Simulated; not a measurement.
# Cd8Ta4, r2SCAN: a self-consistent calculation at fixed positions

Program: an electronic-structure code (development build), plane waves with its own PAW datasets. The cell is a known structure type with other elements put in, at an estimated volume. It was generated, and needn't be a real material.

## Input

Lengths are in Å, energies in eV and positions fractional. Keys for the starting density, mixing and convergence are left out.

```yaml
crystal:
  lattice:
    - [5.70038, 0.0, 0.0]
    - [-2.85019, 4.93668, 0.0]
    - [0.0, 0.0, 9.331262]
  atoms:
    - { symbol: Cd, position: [0.833, 0.666, 0.25] }
    - { symbol: Cd, position: [0.167, 0.833, 0.75] }
    - { symbol: Cd, position: [0.334, 0.167, 0.25] }
    - { symbol: Cd, position: [0.167, 0.334, 0.75] }
    - { symbol: Cd, position: [0.833, 0.167, 0.25] }
    - { symbol: Cd, position: [0.666, 0.833, 0.75] }
    - { symbol: Ta, position: [0.3333, 0.6667, 0.063] }
    - { symbol: Ta, position: [0.6666, 0.3333, 0.563] }
    - { symbol: Ta, position: [0.3333, 0.6667, 0.437] }
    - { symbol: Ta, position: [0.6667, 0.3334, 0.937] }
    - { symbol: Cd, position: [0.0, 0.0, 0.0] }
    - { symbol: Cd, position: [0.0, 0.0, 0.5] }
kpoints:
  mp_grid: { grid: [4, 4, 2], shift: [0.0, 0.0, 0.5] }
magnetization:
  spin_polarized: false
scf:
  occupations: { method: methfessel_paxton, width: 0.2325 }
  lower_state_search: "off"
hamiltonian:
  pseudopotentials: { kind: paw }
  xc: r2scan
basis:
  ecutwfc: 500
```

## Result

- Free energy: -105915.6788 eV per cell, -8826.3066 eV per atom (its zero depends on the PAW datasets)
- Energy extrapolated to zero smearing: -105915.6847 eV per cell
- Valence electrons: 212
- k-points at the start of the run: 10
- Spin: not polarised

Electrons near each atom are the smooth valence density's integral over a sphere (radii in Å: Cd 1.40, Ta 1.40). The spheres may overlap, only waves up to 11 Å⁻¹ are summed, and the values aren't ionic charges.

| Atom | Electrons |
|---|---|
| Cd 1 | 18.85 |
| Cd 2 | 18.85 |
| Cd 3 | 18.85 |
| Cd 4 | 18.85 |
| Cd 5 | 18.85 |
| Cd 6 | 18.85 |
| Ta 7 | 10.65 |
| Ta 8 | 10.65 |
| Ta 9 | 10.65 |
| Ta 10 | 10.65 |
| Cd 11 | 18.84 |
| Cd 12 | 18.84 |

Long-wave Fourier components of the smooth valence density, as its integral over the cell times exp(-iG·r), in electrons:

| h k l | d, Å | Re | Im |
|---|---|---|---|
| 1 0 0 | 4.937 | 31.1 | 0.00 |
| 0 1 0 | 4.937 | 31.1 | 0.00 |
| 1 -1 0 | 4.937 | 31.1 | -0.01 |
| 0 0 2 | 4.666 | -40.0 | 0.00 |
| 1 0 1 | 4.364 | 16.2 | 0.00 |
| 1 0 -1 | 4.364 | -16.2 | 0.00 |
| 0 1 1 | 4.364 | -16.2 | 0.00 |
| 0 1 -1 | 4.364 | 16.2 | 0.00 |
| 1 -1 1 | 4.364 | -16.2 | 0.00 |
| 1 -1 -1 | 4.364 | 16.2 | 0.00 |
| 1 0 2 | 3.391 | 4.43 | 0.00 |
| 1 0 -2 | 3.391 | 4.44 | 0.00 |
| 0 1 2 | 3.391 | 4.43 | 0.00 |
| 0 1 -2 | 3.391 | 4.44 | 0.00 |

This state isn't known to be the ground state.
